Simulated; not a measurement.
# H2BaGa2Mn2Au2Mg2, r2SCAN: a self-consistent calculation at fixed positions

Program: an electronic-structure code (development build), plane waves with its own PAW datasets. The cell is a stack of two films. It was generated, and needn't be a real material.

## Input

Lengths are in Å, energies in eV and positions fractional. Keys for the starting density, mixing and convergence are left out.

```yaml
crystal:
  lattice:
    - [4.33062, 0.089205, 0.017822]
    - [2.242563, 3.853862, 0.016588]
    - [0.050619, 0.02518, 12.194482]
  atoms:
    - { symbol: H, position: [0.38308, 0.59656, 0.353834] }
    - { symbol: H, position: [0.713332, 0.943643, 0.251154] }
    - { symbol: Ba, position: [0.037655, 0.273691, 0.304099] }
    - { symbol: Ga, position: [0.368298, 0.592399, 0.074881] }
    - { symbol: Ga, position: [0.706391, 0.93699, 0.101145] }
    - { symbol: Mn, position: [0.747103, 0.023561, 0.669991] }
    - { symbol: Mn, position: [0.397549, 0.701775, 0.919766] }
    - { symbol: Au, position: [0.077045, 0.351067, 0.606449] }
    - { symbol: Au, position: [0.737197, 0.029111, 0.851468] }
    - { symbol: Mg, position: [0.40873, 0.688486, 0.538929] }
    - { symbol: Mg, position: [0.07279, 0.351931, 0.794881] }
kpoints:
  mp_grid: { grid: [5, 5, 2], shift: [0.0, 0.5, 0.0] }
magnetization:
  spin_polarized: false
scf:
  occupations: { method: fermi_dirac, width: 0.0794 }
  lower_state_search: "off"
hamiltonian:
  pseudopotentials: { kind: paw }
  xc: r2scan
basis:
  ecutwfc: 500
```

## Result

- Free energy: -51559.8627 eV per cell, -4687.2602 eV per atom (its zero depends on the PAW datasets)
- Energy extrapolated to zero smearing: -51559.7175 eV per cell
- Valence electrons: 126
- k-points at the start of the run: 26
- Spin: not polarised

Electrons near each atom are the smooth valence density's integral over a sphere (radii in Å: H 0.66, Ba 1.40, Ga 1.40, Mn 1.40, Au 1.40, Mg 1.40). The spheres may overlap, only waves up to 11 Å⁻¹ are summed, and the values aren't ionic charges.

| Atom | Electrons |
|---|---|
| H 1 | 0.65 |
| H 2 | 0.67 |
| Ba 3 | 7.39 |
| Ga 4 | 12.73 |
| Ga 5 | 12.07 |
| Mn 6 | 14.68 |
| Mn 7 | 14.75 |
| Au 8 | 18.15 |
| Au 9 | 18.23 |
| Mg 10 | 9.03 |
| Mg 11 | 9.49 |

Long-wave Fourier components of the smooth valence density, as its integral over the cell times exp(-iG·r), in electrons:

| h k l | d, Å | Re | Im |
|---|---|---|---|
| 0 0 1 | 12.194 | 13.3 | 34.1 |
| 0 0 2 | 6.097 | 2.73 | -14.8 |
| 0 0 3 | 4.065 | -2.92 | 12.4 |
| 1 1 0 | 3.830 | 1.60 | 11.3 |
| 0 1 0 | 3.807 | 6.00 | 2.17 |
| 1 0 0 | 3.698 | -3.85 | 5.58 |
| 1 1 1 | 3.664 | 6.72 | 9.35 |
| 1 1 -1 | 3.645 | 20.6 | 19.4 |
| 0 1 1 | 3.638 | 18.1 | 25.9 |
| 0 1 -1 | 3.630 | -2.51 | 10.5 |
| 1 0 1 | 3.544 | -26.5 | 14.2 |
| 1 0 -1 | 3.534 | -11.3 | -2.04 |
| 1 1 2 | 3.257 | 25.2 | 0.92 |
| 0 1 2 | 3.235 | -15.5 | 25.5 |

This state isn't known to be the ground state.
